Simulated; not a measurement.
# Cl2O5Sr3Co2, a composed functional: a self-consistent calculation at fixed positions

Program: an electronic-structure code (development build), plane waves with its own PAW datasets. The cell is disordered. It was generated, and needn't be a real material.

## Input

Lengths are in Å, energies in eV and positions fractional. Keys for the starting density, mixing and convergence are left out.

```yaml
crystal:
  lattice:
    - [5.375517, -1.231571, -0.960346]
    - [0.86333, 5.341427, 0.700242]
    - [-0.143713, -0.827619, 6.587747]
  atoms:
    - { symbol: Cl, position: [0.046308, 0.371857, 0.552093] }
    - { symbol: Cl, position: [0.813483, 0.580148, 0.129898] }
    - { symbol: O, position: [0.840567, 0.965632, 0.971803] }
    - { symbol: Sr, position: [0.477196, 0.893789, 0.243019] }
    - { symbol: Sr, position: [0.621261, 0.529656, 0.675584] }
    - { symbol: Sr, position: [0.347216, 0.025704, 0.751889] }
    - { symbol: Co, position: [0.25282, 0.374101, 0.194067] }
    - { symbol: Co, position: [0.828627, 0.011367, 0.608078] }
    - { symbol: O, position: [0.081391, 0.963773, 0.389232] }
    - { symbol: O, position: [0.065512, 0.657464, 0.735252] }
    - { symbol: O, position: [0.021263, 0.417815, 0.9057] }
    - { symbol: O, position: [0.135728, 0.647211, 0.387196] }
kpoints:
  mp_grid: { grid: [3, 4, 3], shift: [0.0, 0.5, 0.0] }
magnetization:
  spin_polarized: false
scf:
  occupations: { method: fermi_dirac, width: 0.012 }
  lower_state_search: "off"
hamiltonian:
  pseudopotentials: { kind: paw }
  xc: { exchange: r2scan, correlation: pbesol }
basis:
  ecutwfc: 500
```

## Result

- Free energy: -25963.8575 eV per cell, -2163.6548 eV per atom (its zero depends on the PAW datasets)
- Energy extrapolated to zero smearing: -25963.8540 eV per cell
- Valence electrons: 108
- k-points at the start of the run: 18
- Spin: not polarised

Electrons near each atom are the smooth valence density's integral over a sphere (radii in Å: Cl 1.28, O 0.95, Sr 1.40, Co 1.39). The spheres may overlap, only waves up to 11 Å⁻¹ are summed, and the values aren't ionic charges.

| Atom | Electrons |
|---|---|
| Cl 1 | 6.49 |
| Cl 2 | 6.23 |
| O 3 | 5.39 |
| Sr 4 | 8.11 |
| Sr 5 | 8.10 |
| Sr 6 | 8.12 |
| Co 7 | 16.11 |
| Co 8 | 16.44 |
| O 9 | 5.48 |
| O 10 | 5.56 |
| O 11 | 5.44 |
| O 12 | 5.56 |

Long-wave Fourier components of the smooth valence density, as its integral over the cell times exp(-iG·r), in electrons:

| h k l | d, Å | Re | Im |
|---|---|---|---|
| 0 0 1 | 6.551 | -10.4 | 2.22 |
| 1 0 0 | 5.502 | 19.6 | -4.95 |
| 0 1 0 | 5.436 | 1.46 | 0.22 |
| 1 0 -1 | 4.601 | 13.9 | -9.76 |
| 0 1 -1 | 4.209 | -9.63 | -14.3 |
| 0 1 1 | 4.158 | -13.2 | 7.16 |
| 1 -1 0 | 4.045 | 5.68 | 16.6 |
| 1 0 1 | 3.909 | -25.2 | 2.69 |
| 1 1 0 | 3.710 | -12.0 | 14.8 |
| 1 -1 -1 | 3.627 | -4.67 | 2.27 |
| 1 1 -1 | 3.407 | -17.3 | -14.1 |
| 1 -1 1 | 3.282 | 5.28 | -7.34 |
| 0 0 2 | 3.276 | -14.5 | -17.9 |
| 1 1 1 | 3.075 | -12.6 | 6.37 |

This state isn't known to be the ground state.
